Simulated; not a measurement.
# Pt6Ga2, HSE06: a self-consistent calculation at fixed positions

Program: an electronic-structure code (development build), plane waves with its own PAW datasets. The cell is a known structure type with other elements put in, at an estimated volume. It was generated, and needn't be a real material.

## Input

Lengths are in Å, energies in eV and positions fractional. Keys for the starting density, mixing and convergence are left out.

```yaml
crystal:
  lattice:
    - [0.0, 0.0, 6.039078]
    - [4.964034, -3.48933, 3.019539]
    - [4.964034, 3.48933, -3.019539]
  atoms:
    - { symbol: Pt, position: [0.0, 0.5, 0.5] }
    - { symbol: Pt, position: [0.5, 0.0, 0.5] }
    - { symbol: Pt, position: [0.0, 0.0, 0.5] }
    - { symbol: Pt, position: [0.5, 0.5, 0.0] }
    - { symbol: Pt, position: [0.0, 0.5, 0.0] }
    - { symbol: Ga, position: [0.5, 0.0, 0.0] }
    - { symbol: Ga, position: [0.0, 0.0, 0.0] }
    - { symbol: Pt, position: [0.5, 0.5, 0.5] }
kpoints:
  mp_grid: { grid: [2, 2, 2], shift: [0, 0, 0] }
magnetization:
  spin_polarized: false
scf:
  occupations: { method: fermi_dirac }
hamiltonian:
  pseudopotentials: { kind: paw }
  xc: hse06
basis:
  ecutwfc: 420
```

## Result

The hybrid ran on the mesh above. Its free energy and density were then corrected to a 4×3×3 mesh, by adding the change that a PBE run showed between the two meshes.

- Free energy: -82707.1422 eV per cell, -10338.3928 eV per atom (its zero depends on the PAW datasets)
- Valence electrons: 134
- k-points at the start of the run: 5
- Spin: not polarised

Electrons near each atom are the smooth valence density's integral over a sphere (radii in Å: Pt 1.40, Ga 1.40). The spheres may overlap, only waves up to 11 Å⁻¹ are summed, and the values aren't ionic charges.

| Atom | Electrons |
|---|---|
| Pt 1 | 16.45 |
| Pt 2 | 16.52 |
| Pt 3 | 16.52 |
| Pt 4 | 16.52 |
| Pt 5 | 16.52 |
| Ga 6 | 11.40 |
| Ga 7 | 11.40 |
| Pt 8 | 16.45 |

Long-wave Fourier components of the smooth valence density, as its integral over the cell times exp(-iG·r), in electrons:

| h k l | d, Å | Re | Im |
|---|---|---|---|
| 0 0 1 | 5.709 | -8.31 | 0.00 |
| 0 1 0 | 5.709 | -8.31 | 0.00 |
| 0 1 1 | 4.964 | -7.75 | 0.00 |
| 0 1 -1 | 3.489 | -5.30 | 0.00 |
| 2 1 -1 | 3.019 | -3.80 | 0.00 |
| 0 1 2 | 2.990 | -3.80 | 0.00 |
| 0 2 1 | 2.990 | -3.80 | 0.00 |
| 0 0 2 | 2.855 | 79.4 | 0.00 |
| 0 2 0 | 2.855 | 79.4 | 0.00 |
| 2 0 -1 | 2.669 | -2.46 | 0.00 |
| 2 1 0 | 2.669 | -2.46 | 0.00 |
| 2 1 -2 | 2.669 | -2.47 | 0.00 |
| 2 2 -1 | 2.669 | -2.47 | 0.00 |
| 2 0 -2 | 2.580 | 72.0 | 0.00 |

This state isn't known to be the ground state.
